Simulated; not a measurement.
# Pd2H8Rb4, PBE: a self-consistent calculation at fixed positions

Program: an electronic-structure code (development build), plane waves with its own PAW datasets. The cell is strained, with displaced atoms. It was generated, and needn't be a real material.

## Input

Lengths are in Å, energies in eV and positions fractional. Keys for the starting density, mixing and convergence are left out.

```yaml
crystal:
  lattice:
    - [5.925296, 0.121667, -0.010962]
    - [0.121667, 6.02117, -0.06825]
    - [-0.015981, -0.099499, 8.506105]
  atoms:
    - { symbol: Pd, position: [0.996363, 0.003491, 0.997949] }
    - { symbol: Pd, position: [0.502807, 0.50326, 0.499271] }
    - { symbol: H, position: [0.199949, 0.202494, 0.999641] }
    - { symbol: H, position: [0.299779, 0.703998, 0.496516] }
    - { symbol: H, position: [0.794175, 0.797657, 0.99888] }
    - { symbol: H, position: [0.703684, 0.298941, 0.502044] }
    - { symbol: H, position: [0.003019, 0.996571, 0.196393] }
    - { symbol: H, position: [0.502174, 0.503622, 0.695271] }
    - { symbol: H, position: [0.497541, 0.503326, 0.303629] }
    - { symbol: H, position: [0.001405, 0.997455, 0.802466] }
    - { symbol: Rb, position: [0.997246, 0.498772, 0.249435] }
    - { symbol: Rb, position: [0.001823, 0.498254, 0.750594] }
    - { symbol: Rb, position: [0.498984, 0.001102, 0.25339] }
    - { symbol: Rb, position: [0.501482, 0.005662, 0.747925] }
kpoints:
  mp_grid: { grid: [3, 3, 2], shift: [0.0, 0.5, 0.5] }
magnetization:
  spin_polarized: false
scf:
  occupations: { method: fermi_dirac }
  lower_state_search: "off"
hamiltonian:
  pseudopotentials: { kind: paw }
  xc: pbe
basis:
  ecutwfc: 420
```

## Result

- Free energy: -27145.9471 eV per cell, -1938.9962 eV per atom (its zero depends on the PAW datasets)
- Energy extrapolated to zero smearing: -27145.9471 eV per cell
- Valence electrons: 80
- k-points at the start of the run: 9
- Spin: not polarised

Electrons near each atom are the smooth valence density's integral over a sphere (radii in Å: Pd 1.40, H 0.66, Rb 1.40). The spheres may overlap, only waves up to 11 Å⁻¹ are summed, and the values aren't ionic charges.

| Atom | Electrons |
|---|---|
| Pd 1 | 17.51 |
| Pd 2 | 17.61 |
| H 3 | 0.64 |
| H 4 | 0.67 |
| H 5 | 0.64 |
| H 6 | 0.67 |
| H 7 | 0.66 |
| H 8 | 0.67 |
| H 9 | 0.67 |
| H 10 | 0.67 |
| Rb 11 | 7.45 |
| Rb 12 | 7.45 |
| Rb 13 | 7.45 |
| Rb 14 | 7.45 |

Long-wave Fourier components of the smooth valence density, as its integral over the cell times exp(-iG·r), in electrons:

| h k l | d, Å | Re | Im |
|---|---|---|---|
| 0 0 1 | 8.504 | -0.23 | 0.14 |
| 0 1 0 | 6.016 | 0.00 | -0.37 |
| 1 0 0 | 5.922 | -0.01 | 0.71 |
| 0 1 -1 | 4.965 | 32.4 | -0.92 |
| 1 0 -1 | 4.867 | 33.0 | -0.20 |
| 0 1 1 | 4.859 | 32.7 | -0.37 |
| 1 0 1 | 4.853 | 33.0 | 0.35 |
| 1 1 0 | 4.309 | 9.25 | -0.51 |
| 0 0 2 | 4.252 | 5.92 | 0.62 |
| 1 -1 0 | 4.137 | 9.26 | 0.55 |
| 1 1 -1 | 3.873 | -2.77 | 0.45 |
| 1 1 1 | 3.815 | -3.48 | 0.65 |
| 1 -1 1 | 3.740 | 3.24 | 0.70 |
| 1 -1 -1 | 3.700 | 3.41 | 0.44 |

This state isn't known to be the ground state.
